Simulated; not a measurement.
# TbSi2, a composed functional: a self-consistent calculation at fixed positions

Program: an electronic-structure code (development build), plane waves with its own PAW datasets. The cell is a known structure type with other elements put in, at an estimated volume. It was generated, and needn't be a real material.

## Input

Lengths are in Å, energies in eV and positions fractional. Keys for the starting density, mixing and convergence are left out.

```yaml
crystal:
  lattice:
    - [3.80193017, 0.0, 0.0]
    - [-1.90096558, 3.29257291, 0.0]
    - [0.0, 0.0, 4.10608479]
  atoms:
    - { symbol: Tb, position: [0.0, 0.0, 0.0] }
    - { symbol: Si, position: [0.3333, 0.6667, 0.5] }
    - { symbol: Si, position: [0.6666, 0.3333, 0.5] }
kpoints:
  mp_grid: { grid: [6, 6, 5], shift: [0.0, 0.0, 0.5] }
magnetization:
  spin_polarized: false
scf:
  occupations: { method: fermi_dirac, width: 0.0449 }
  lower_state_search: "off"
hamiltonian:
  pseudopotentials: { kind: paw }
  xc: { exchange: b88, correlation: pbe }
basis:
  ecutwfc: 420
```

## Result

- Free energy: -11247.2942 eV per cell, -3749.0981 eV per atom (its zero depends on the PAW datasets)
- Energy extrapolated to zero smearing: -11247.2071 eV per cell
- Valence electrons: 27
- k-points at the start of the run: 39
- Spin: not polarised

Electrons near each atom are the smooth valence density's integral over a sphere (radii in Å: Tb 1.40, Si 1.40). The spheres may overlap, only waves up to 11 Å⁻¹ are summed, and the values aren't ionic charges.

| Atom | Electrons |
|---|---|
| Tb 1 | 17.04 |
| Si 2 | 4.00 |
| Si 3 | 4.00 |

Long-wave Fourier components of the smooth valence density, as its integral over the cell times exp(-iG·r), in electrons:

| h k l | d, Å | Re | Im |
|---|---|---|---|
| 0 0 1 | 4.106 | 10.1 | 0.00 |
| 0 1 0 | 3.293 | 11.0 | 0.00 |
| 1 -1 0 | 3.293 | 11.0 | 0.00 |
| 1 0 0 | 3.293 | 11.0 | 0.00 |
| 0 1 1 | 2.569 | 10.8 | 0.00 |
| 0 1 -1 | 2.569 | 10.8 | 0.00 |
| 1 0 1 | 2.569 | 10.8 | 0.00 |
| 1 0 -1 | 2.569 | 10.8 | 0.00 |
| 1 -1 1 | 2.569 | 10.8 | 0.00 |
| 1 -1 -1 | 2.569 | 10.8 | 0.00 |
| 0 0 2 | 2.053 | 8.12 | 0.00 |
| 1 1 0 | 1.901 | 7.03 | 0.00 |
| 1 -2 0 | 1.901 | 7.03 | 0.00 |
| 2 -1 0 | 1.901 | 7.03 | 0.00 |

This state isn't known to be the ground state.
